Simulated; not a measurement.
# LiB3Pd, HSE06 with spin-orbit coupling: a self-consistent calculation at fixed positions

Program: an electronic-structure code (development build), plane waves with its own PAW datasets. The cell is a known structure type with other elements put in, at an estimated volume. It was generated, and needn't be a real material.

## Input

Lengths are in Å, energies in eV and positions fractional. Keys for the starting density, mixing and convergence are left out.

```yaml
crystal:
  lattice:
    - [0.0, 3.560855, 0.0]
    - [3.560855, 0.0, 0.0]
    - [1.780428, 1.780428, -4.526694]
  atoms:
    - { symbol: Li, position: [0.626, 0.626, 0.748] }
    - { symbol: B, position: [0.752, 0.252, 0.496] }
    - { symbol: B, position: [0.252, 0.752, 0.496] }
    - { symbol: Pd, position: [0.0, 0.0, 0.0] }
    - { symbol: B, position: [0.391, 0.391, 0.218] }
kpoints:
  mp_grid: { grid: [3, 3, 2], shift: [0, 0, 0] }
magnetization:
  noncollinear: true
  spin_orbit: true
scf:
  occupations: { method: gaussian, width: 0.0119 }
hamiltonian:
  pseudopotentials: { kind: paw_fr }
  xc: hse06
basis:
  ecutwfc: 420
```

## Result

The hybrid ran on the mesh above. Its free energy and density were then corrected to a 5×5×4 mesh, by adding the change that a PBE run showed between the two meshes.

- Free energy: -7640.3995 eV per cell, -1528.0799 eV per atom (its zero depends on the PAW datasets)
- Valence electrons: 30
- k-points at the start of the run: 8
- Spin: spinor wavefunctions, with every site's spin moment under 0.01 μB

Electrons near each atom are the smooth valence density's integral over a sphere (radii in Å: Li 1.40, B 1.15, Pd 1.40). The spheres may overlap, only waves up to 11 Å⁻¹ are summed, and the values aren't ionic charges.

| Atom | Electrons |
|---|---|
| Li 1 | 3.65 |
| B 2 | 2.28 |
| B 3 | 2.28 |
| Pd 4 | 17.08 |
| B 5 | 2.35 |

Long-wave Fourier components of the smooth valence density, as its integral over the cell times exp(-iG·r), in electrons:

| h k l | d, Å | Re | Im |
|---|---|---|---|
| 0 0 1 | 4.527 | 11.0 | 0.29 |
| 0 1 0 | 3.314 | 10.0 | 0.51 |
| 0 1 1 | 3.314 | 10.0 | -0.52 |
| 1 0 0 | 3.314 | 10.0 | 0.51 |
| 1 0 1 | 3.314 | 10.0 | -0.52 |
| 1 1 1 | 2.518 | 10.9 | 0.00 |
| 1 -1 0 | 2.518 | 10.8 | 0.00 |
| 0 1 2 | 2.302 | 10.5 | -0.55 |
| 0 1 -1 | 2.302 | 10.5 | 0.54 |
| 1 0 2 | 2.302 | 10.5 | -0.55 |
| 1 0 -1 | 2.302 | 10.5 | 0.54 |
| 0 0 2 | 2.263 | 7.90 | -0.28 |
| 1 1 0 | 2.200 | 9.68 | -1.02 |
| 1 1 2 | 2.200 | 9.64 | 1.02 |

This state isn't known to be the ground state.
